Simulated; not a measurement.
# Tl2Sn2, r2SCAN: a self-consistent calculation at fixed positions

Program: an electronic-structure code (development build), plane waves with its own PAW datasets. The cell is a crystal's, with a point defect. It was generated, and needn't be a real material.

## Input

Lengths are in Å, energies in eV and positions fractional. Keys for the starting density, mixing and convergence are left out.

```yaml
crystal:
  lattice:
    - [5.034951, 0.111159, -0.169227]
    - [0.111159, 5.049483, -0.014165]
    - [-0.144829, -0.012123, 4.398579]
  atoms:
    - { symbol: Tl, position: [0.57946, 0.505283, 0.979187] }
    - { symbol: Sn, position: [0.033385, 0.490914, 0.524256] }
    - { symbol: Tl, position: [0.495652, 0.040035, 0.51451] }
    - { symbol: Sn, position: [0.060388, 0.054446, 0.037939] }
kpoints:
  mp_grid: { grid: [4, 4, 4], shift: [0.0, 0.5, 0.0] }
magnetization:
  spin_polarized: false
scf:
  occupations: { method: fermi_dirac, width: 0.0121 }
  lower_state_search: "off"
hamiltonian:
  pseudopotentials: { kind: paw }
  xc: r2scan
basis:
  ecutwfc: 500
```

## Result

- Free energy: -34993.5693 eV per cell, -8748.3923 eV per atom (its zero depends on the PAW datasets)
- Energy extrapolated to zero smearing: -34993.5688 eV per cell
- Valence electrons: 54
- k-points at the start of the run: 32
- Spin: not polarised

Electrons near each atom are the smooth valence density's integral over a sphere (radii in Å: Tl 1.40, Sn 1.40). The spheres may overlap, only waves up to 11 Å⁻¹ are summed, and the values aren't ionic charges.

| Atom | Electrons |
|---|---|
| Tl 1 | 11.30 |
| Sn 2 | 12.16 |
| Tl 3 | 11.31 |
| Sn 4 | 12.16 |

Long-wave Fourier components of the smooth valence density, as its integral over the cell times exp(-iG·r), in electrons:

| h k l | d, Å | Re | Im |
|---|---|---|---|
| 0 1 0 | 5.046 | -0.94 | -6.57 |
| 1 0 0 | 5.023 | 2.37 | -1.91 |
| 0 0 1 | 4.391 | -0.21 | 1.20 |
| 1 1 0 | 3.640 | -3.18 | -7.14 |
| 1 -1 0 | 3.484 | -0.22 | -3.67 |
| 1 0 -1 | 3.420 | 1.37 | 4.79 |
| 0 1 -1 | 3.318 | 2.29 | 3.38 |
| 0 1 1 | 3.307 | 1.34 | -3.83 |
| 1 0 1 | 3.203 | -0.55 | 0.27 |
| 1 1 -1 | 2.875 | 26.5 | -8.58 |
| 1 -1 -1 | 2.789 | 26.2 | -0.63 |
| 1 1 1 | 2.736 | 23.0 | -12.7 |
| 1 -1 1 | 2.673 | 25.3 | -5.81 |
| 0 2 0 | 2.523 | 22.7 | -6.64 |

This state isn't known to be the ground state.
